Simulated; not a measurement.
# ZnMo, a composed functional: a self-consistent calculation at fixed positions

Program: an electronic-structure code (development build), plane waves with its own PAW datasets. The cell is a known structure type with other elements put in, at an estimated volume. It was generated, and needn't be a real material.

## Input

Lengths are in Å, energies in eV and positions fractional. Keys for the starting density, mixing and convergence are left out.

```yaml
crystal:
  lattice:
    - [3.20190859, 0.0, 0.0]
    - [0.0, 3.20190859, 0.0]
    - [0.0, 0.0, 3.20190859]
  atoms:
    - { symbol: Zn, position: [0.0, 0.0, 0.0] }
    - { symbol: Mo, position: [0.5, 0.5, 0.5] }
kpoints:
  mp_grid: { grid: [6, 6, 6], shift: [0.5, 0.5, 0.5] }
magnetization:
  spin_polarized: false
scf:
  occupations: { method: fermi_dirac, width: 0.0188 }
  lower_state_search: "off"
hamiltonian:
  pseudopotentials: { kind: paw }
  xc: { exchange: b88, correlation: lda }
basis:
  ecutwfc: 420
```

## Result

- Free energy: -8378.3879 eV per cell, -4189.1940 eV per atom (its zero depends on the PAW datasets)
- Energy extrapolated to zero smearing: -8378.3843 eV per cell
- Valence electrons: 26
- k-points at the start of the run: 10
- Spin: not polarised

Electrons near each atom are the smooth valence density's integral over a sphere (radii in Å: Zn 1.40, Mo 1.40). The spheres may overlap, only waves up to 11 Å⁻¹ are summed, and the values aren't ionic charges.

| Atom | Electrons |
|---|---|
| Zn 1 | 11.52 |
| Mo 2 | 12.47 |

Long-wave Fourier components of the smooth valence density, as its integral over the cell times exp(-iG·r), in electrons:

| h k l | d, Å | Re | Im |
|---|---|---|---|
| 0 0 1 | 3.202 | 0.52 | 0.00 |
| 0 1 0 | 3.202 | 0.52 | 0.00 |
| 1 0 0 | 3.202 | 0.52 | 0.00 |
| 0 1 1 | 2.264 | 12.4 | 0.00 |
| 0 1 -1 | 2.264 | 12.4 | 0.00 |
| 1 0 1 | 2.264 | 12.4 | 0.00 |
| 1 0 -1 | 2.264 | 12.4 | 0.00 |
| 1 1 0 | 2.264 | 12.4 | 0.00 |
| 1 -1 0 | 2.264 | 12.4 | 0.00 |
| 1 1 1 | 1.849 | 2.21 | 0.00 |
| 1 1 -1 | 1.849 | 2.21 | 0.00 |
| 1 -1 1 | 1.849 | 2.21 | 0.00 |
| 1 -1 -1 | 1.849 | 2.21 | 0.00 |
| 0 0 2 | 1.601 | 8.00 | 0.00 |

This state isn't known to be the ground state.
